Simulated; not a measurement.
# PdCs2I6, r2SCANh: a self-consistent calculation at fixed positions

Program: an electronic-structure code (development build), plane waves with its own PAW datasets. The cell is strained, with displaced atoms. It was generated, and needn't be a real material.

## Input

Lengths are in Å, energies in eV and positions fractional. Keys for the starting density, mixing and convergence are left out.

```yaml
crystal:
  lattice:
    - [-4.3182, 4.161884, 4.555931]
    - [4.419365, -4.156523, 4.649113]
    - [4.639497, 4.47782, -4.550717]
  atoms:
    - { symbol: Pd, position: [0.021566, 0.012225, 0.01675] }
    - { symbol: Cs, position: [0.765314, 0.263327, 0.510619] }
    - { symbol: Cs, position: [0.247544, 0.745571, 0.49586] }
    - { symbol: I, position: [0.820254, 0.791166, 0.604357] }
    - { symbol: I, position: [0.786712, 0.18893, 0.994182] }
    - { symbol: I, position: [0.205778, 0.197908, 0.410931] }
    - { symbol: I, position: [0.187681, 0.788637, 0.007314] }
    - { symbol: I, position: [0.665404, 0.65787, 0.99922] }
    - { symbol: I, position: [0.362414, 0.353577, 0.00111] }
kpoints:
  mp_grid: { grid: [2, 2, 2], shift: [0, 0, 0] }
magnetization:
  spin_polarized: false
scf:
  occupations: { method: fermi_dirac }
hamiltonian:
  pseudopotentials: { kind: paw }
  xc: r2scanh
basis:
  ecutwfc: 500
```

## Result

The hybrid ran on the mesh above. Its free energy and density were then corrected to a 3×3×3 mesh, by adding the change that an r2SCAN run showed between the two meshes.

- Free energy: -63533.2993 eV per cell, -7059.2555 eV per atom (its zero depends on the PAW datasets)
- Valence electrons: 138
- k-points at the start of the run: 8
- Spin: not polarised

Electrons near each atom are the smooth valence density's integral over a sphere (radii in Å: Pd 1.40, Cs 1.40, I 1.40). The spheres may overlap, only waves up to 11 Å⁻¹ are summed, and the values aren't ionic charges.

| Atom | Electrons |
|---|---|
| Pd 1 | 17.59 |
| Cs 2 | 6.68 |
| Cs 3 | 6.68 |
| I 4 | 15.13 |
| I 5 | 15.19 |
| I 6 | 15.16 |
| I 7 | 15.26 |
| I 8 | 15.01 |
| I 9 | 15.01 |

Long-wave Fourier components of the smooth valence density, as its integral over the cell times exp(-iG·r), in electrons:

| h k l | d, Å | Re | Im |
|---|---|---|---|
| 0 1 0 | 6.520 | 16.1 | 0.35 |
| 0 0 1 | 6.478 | 37.8 | -0.42 |
| 1 0 -1 | 6.380 | 16.6 | 1.63 |
| 1 0 0 | 6.293 | 19.1 | -0.80 |
| 0 1 -1 | 6.293 | 16.4 | 2.40 |
| 1 -1 0 | 6.025 | 37.3 | -5.90 |
| 1 1 -1 | 4.602 | 47.9 | 4.16 |
| 1 -1 -1 | 4.519 | 7.69 | 0.69 |
| 1 -1 1 | 4.311 | 8.09 | -0.80 |
| 0 1 1 | 3.795 | -10.3 | -1.19 |
| 1 1 0 | 3.780 | 18.5 | 2.02 |
| 1 0 -2 | 3.739 | -9.36 | 2.73 |
| 1 1 -2 | 3.724 | 17.1 | 3.53 |
| 1 0 1 | 3.686 | -14.7 | 1.10 |

This state isn't known to be the ground state.
